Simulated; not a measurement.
# Ag2Cd4Au2, a composed functional: a self-consistent calculation at fixed positions

Program: an electronic-structure code (development build), plane waves with its own PAW datasets. The cell is strained, with displaced atoms. It was generated, and needn't be a real material.

## Input

Lengths are in Å, energies in eV and positions fractional. Keys for the starting density, mixing and convergence are left out.

```yaml
crystal:
  lattice:
    - [-3.359663, 6.798194, 3.383886]
    - [3.414558, -0.029395, 3.497571]
    - [3.371623, 3.398307, 0.01354]
  atoms:
    - { symbol: Ag, position: [0.000201, 0.012552, 0.989699] }
    - { symbol: Ag, position: [0.499177, 0.525363, 0.002394] }
    - { symbol: Cd, position: [0.1287, 0.365037, 0.244463] }
    - { symbol: Cd, position: [0.625125, 0.854878, 0.262883] }
    - { symbol: Cd, position: [0.367411, 0.12507, 0.766519] }
    - { symbol: Cd, position: [0.885692, 0.63953, 0.733353] }
    - { symbol: Au, position: [0.252842, 0.739516, 0.505437] }
    - { symbol: Au, position: [0.750254, 0.235988, 0.507497] }
kpoints:
  mp_grid: { grid: [3, 4, 5], shift: [0.0, 0.0, 0.5] }
magnetization:
  spin_polarized: false
scf:
  occupations: { method: cold, width: 0.0193 }
  lower_state_search: "off"
hamiltonian:
  pseudopotentials: { kind: paw }
  xc: { exchange: { pbe: 0.55, b88: 0.45 }, correlation: lyp }
basis:
  ecutwfc: 420
```

## Result

- Free energy: -74537.4289 eV per cell, -9317.1786 eV per atom (its zero depends on the PAW datasets)
- Energy extrapolated to zero smearing: -74537.4290 eV per cell
- Valence electrons: 156
- k-points at the start of the run: 31
- Spin: not polarised

Electrons near each atom are the smooth valence density's integral over a sphere (radii in Å: Ag 1.40, Cd 1.40, Au 1.40). The spheres may overlap, only waves up to 11 Å⁻¹ are summed, and the values aren't ionic charges.

| Atom | Electrons |
|---|---|
| Ag 1 | 18.04 |
| Ag 2 | 18.03 |
| Cd 3 | 18.74 |
| Cd 4 | 18.74 |
| Cd 5 | 18.74 |
| Cd 6 | 18.74 |
| Au 7 | 17.83 |
| Au 8 | 17.80 |

Long-wave Fourier components of the smooth valence density, as its integral over the cell times exp(-iG·r), in electrons:

| h k l | d, Å | Re | Im |
|---|---|---|---|
| 1 0 0 | 7.813 | 0.91 | -1.93 |
| 0 1 0 | 4.200 | 0.76 | 2.88 |
| 1 0 1 | 4.112 | -0.03 | -1.03 |
| 0 1 1 | 4.100 | 0.81 | 0.41 |
| 1 -1 0 | 3.993 | 5.49 | 5.92 |
| 1 1 1 | 3.948 | -2.61 | -3.50 |
| 0 0 1 | 3.927 | 0.43 | 1.78 |
| 2 0 0 | 3.906 | 1.04 | 0.47 |
| 1 1 0 | 3.462 | -4.64 | -2.28 |
| 2 0 1 | 3.406 | -4.76 | 1.16 |
| 1 -1 -1 | 3.379 | -4.64 | 2.83 |
| 2 -1 0 | 3.139 | -1.21 | -2.42 |
| 2 1 1 | 3.137 | -0.56 | 0.96 |
| 1 0 -1 | 3.111 | -1.48 | -5.55 |

This state isn't known to be the ground state.
